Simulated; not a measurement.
# Li4Be4B3O12, a composed functional: a self-consistent calculation at fixed positions

Program: an electronic-structure code (development build), plane waves with its own PAW datasets. The cell is a crystal's, with a point defect. It was generated, and needn't be a real material.

## Input

Lengths are in Å, energies in eV and positions fractional. Keys for the starting density, mixing and convergence are left out.

```yaml
crystal:
  lattice:
    - [7.004412, -4.148061, 0.089019]
    - [2.250259, 4.101145, 0.00964]
    - [1.870954, 1.468178, 5.426391]
  atoms:
    - { symbol: Li, position: [0.375862, 0.51254, 0.164426] }
    - { symbol: Li, position: [0.868715, 0.978694, 0.168484] }
    - { symbol: Li, position: [0.134525, 0.06075, 0.835249] }
    - { symbol: Li, position: [0.627554, 0.547404, 0.810714] }
    - { symbol: Be, position: [0.188545, 0.916157, 0.348707] }
    - { symbol: Be, position: [0.681209, 0.429731, 0.346387] }
    - { symbol: Be, position: [0.316655, 0.59837, 0.646781] }
    - { symbol: Be, position: [0.82583, 0.090456, 0.660612] }
    - { symbol: B, position: [0.048392, 0.454711, 0.271845] }
    - { symbol: B, position: [0.536216, 0.918903, 0.284077] }
    - { symbol: B, position: [0.471515, 0.03093, 0.743877] }
    - { symbol: O, position: [0.046546, 0.775479, 0.216668] }
    - { symbol: O, position: [0.545463, 0.237533, 0.203445] }
    - { symbol: O, position: [0.44192, 0.749482, 0.767023] }
    - { symbol: O, position: [0.932189, 0.260631, 0.798968] }
    - { symbol: O, position: [0.175999, 0.267525, 0.263549] }
    - { symbol: O, position: [0.665915, 0.726137, 0.273032] }
    - { symbol: O, position: [0.337435, 0.241303, 0.735794] }
    - { symbol: O, position: [0.829035, 0.76854, 0.742532] }
    - { symbol: O, position: [0.130539, 0.729225, 0.649119] }
    - { symbol: O, position: [0.621614, 0.194727, 0.656468] }
    - { symbol: O, position: [0.359396, 0.792097, 0.325641] }
    - { symbol: O, position: [0.881568, 0.323755, 0.324133] }
kpoints:
  mp_grid: { grid: [3, 4, 4], shift: [0.5, 0.0, 0.5] }
magnetization:
  spin_polarized: false
scf:
  occupations: { method: fermi_dirac }
  lower_state_search: "off"
hamiltonian:
  pseudopotentials: { kind: paw }
  xc: { exchange: rpbe, correlation: pbe }
total_charge: -1
basis:
  ecutwfc: 420
```

## Result

- Free energy: -8509.1484 eV per cell, -369.9630 eV per atom (its zero depends on the PAW datasets)
- Energy extrapolated to zero smearing: -8509.0282 eV per cell
- Valence electrons: 102
- k-points at the start of the run: 24
- Spin: not polarised

Electrons near each atom are the smooth valence density's integral over a sphere (radii in Å: Li 1.40, Be 1.31, B 1.15, O 0.95). The spheres may overlap, only waves up to 11 Å⁻¹ are summed, and the values aren't ionic charges.

| Atom | Electrons |
|---|---|
| Li 1 | 3.97 |
| Li 2 | 3.95 |
| Li 3 | 3.86 |
| Li 4 | 3.84 |
| Be 5 | 5.01 |
| Be 6 | 5.05 |
| Be 7 | 4.47 |
| Be 8 | 4.72 |
| B 9 | 5.00 |
| B 10 | 4.76 |
| B 11 | 5.57 |
| O 12 | 5.93 |
| O 13 | 5.90 |
| O 14 | 6.08 |
| O 15 | 5.53 |
| O 16 | 5.98 |
| O 17 | 6.06 |
| O 18 | 5.92 |
| O 19 | 5.66 |
| O 20 | 5.66 |
| O 21 | 6.01 |
| O 22 | 5.98 |
| O 23 | 5.94 |

Long-wave Fourier components of the smooth valence density, as its integral over the cell times exp(-iG·r), in electrons:

| h k l | d, Å | Re | Im |
|---|---|---|---|
| 1 0 0 | 8.003 | -2.83 | -1.24 |
| 0 0 1 | 5.411 | -7.59 | -2.51 |
| 1 0 1 | 4.913 | 0.17 | -2.20 |
| 0 1 0 | 4.323 | 2.08 | 0.93 |
| 0 1 1 | 4.261 | 1.40 | 2.05 |
| 1 0 -1 | 4.149 | 1.76 | 3.81 |
| 2 0 0 | 4.001 | 5.90 | 0.97 |
| 1 -1 0 | 3.971 | -4.45 | 0.20 |
| 1 1 1 | 3.833 | -3.53 | 1.37 |
| 1 -1 -1 | 3.692 | 7.01 | -0.33 |
| 1 1 0 | 3.656 | 1.63 | -1.18 |
| 2 0 1 | 3.537 | -3.53 | 0.46 |
| 2 -1 0 | 3.092 | 0.82 | 1.02 |
| 2 1 1 | 2.985 | -0.83 | 0.33 |

This state isn't known to be the ground state.
